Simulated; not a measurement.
# K2Sb2Al2O7, a composed functional: a self-consistent calculation at fixed positions

Program: an electronic-structure code (development build), plane waves with its own PAW datasets. The cell matches entry 2010514 of the Crystallography Open Database, at 1.004 times its volume per atom.

## Input

Lengths are in Å, energies in eV and positions fractional. Keys for the starting density, mixing and convergence are left out.

```yaml
crystal:
  lattice:
    - [5.63914, 0.0, 0.0]
    - [-2.81957, 4.88364, 0.0]
    - [0.0, 0.0, 8.054484]
  atoms:
    - { symbol: K, position: [0.33333, 0.66667, 0.58969] }
    - { symbol: K, position: [0.66667, 0.33333, 0.41031] }
    - { symbol: Sb, position: [0.33333, 0.66667, 0.15516] }
    - { symbol: Sb, position: [0.66667, 0.33333, 0.84484] }
    - { symbol: Al, position: [0.0, 0.0, 0.21158] }
    - { symbol: Al, position: [0.0, 0.0, 0.78842] }
    - { symbol: O, position: [0.16874, 0.83126, 0.2895] }
    - { symbol: O, position: [0.16874, 0.33748, 0.2895] }
    - { symbol: O, position: [0.66252, 0.83126, 0.2895] }
    - { symbol: O, position: [0.83126, 0.16874, 0.7105] }
    - { symbol: O, position: [0.33748, 0.16874, 0.7105] }
    - { symbol: O, position: [0.83126, 0.66252, 0.7105] }
    - { symbol: O, position: [0.0, 0.0, 0.0] }
kpoints:
  mp_grid: { grid: [4, 4, 3], shift: [0.0, 0.0, 0.5] }
magnetization:
  spin_polarized: false
scf:
  occupations: { method: fermi_dirac, width: 0.0398 }
  lower_state_search: "off"
hamiltonian:
  pseudopotentials: { kind: paw }
  xc: { exchange: r2scan, correlation: pbe }
basis:
  ecutwfc: 500
```

## Result

- Free energy: -21156.2249 eV per cell, -1627.4019 eV per atom (its zero depends on the PAW datasets)
- Energy extrapolated to zero smearing: -21156.2249 eV per cell
- Valence electrons: 96
- k-points at the start of the run: 9
- Spin: not polarised

Electrons near each atom are the smooth valence density's integral over a sphere (radii in Å: K 1.40, Sb 1.40, Al 1.40, O 0.95). The spheres may overlap, only waves up to 11 Å⁻¹ are summed, and the values aren't ionic charges.

| Atom | Electrons |
|---|---|
| K 1 | 7.84 |
| K 2 | 7.84 |
| Sb 3 | 13.56 |
| Sb 4 | 13.56 |
| Al 5 | 4.57 |
| Al 6 | 4.57 |
| O 7 | 5.85 |
| O 8 | 5.85 |
| O 9 | 5.85 |
| O 10 | 5.85 |
| O 11 | 5.85 |
| O 12 | 5.85 |
| O 13 | 5.90 |

Long-wave Fourier components of the smooth valence density, as its integral over the cell times exp(-iG·r), in electrons:

| h k l | d, Å | Re | Im |
|---|---|---|---|
| 0 0 1 | 8.055 | -0.06 | 0.00 |
| 0 1 0 | 4.884 | -5.05 | 0.00 |
| 1 0 0 | 4.884 | -5.05 | 0.00 |
| 1 -1 0 | 4.884 | -5.05 | 0.00 |
| 0 1 1 | 4.176 | 22.8 | 0.00 |
| 0 1 -1 | 4.176 | -14.8 | 0.00 |
| 1 0 1 | 4.176 | -14.8 | 0.00 |
| 1 0 -1 | 4.176 | 22.8 | 0.00 |
| 1 -1 1 | 4.176 | 22.8 | 0.00 |
| 1 -1 -1 | 4.176 | -14.8 | 0.00 |
| 0 0 2 | 4.027 | -26.4 | 0.00 |
| 0 1 2 | 3.107 | 19.8 | 0.00 |
| 0 1 -2 | 3.107 | -17.7 | 0.00 |
| 1 0 2 | 3.107 | -17.7 | 0.00 |

This state isn't known to be the ground state.
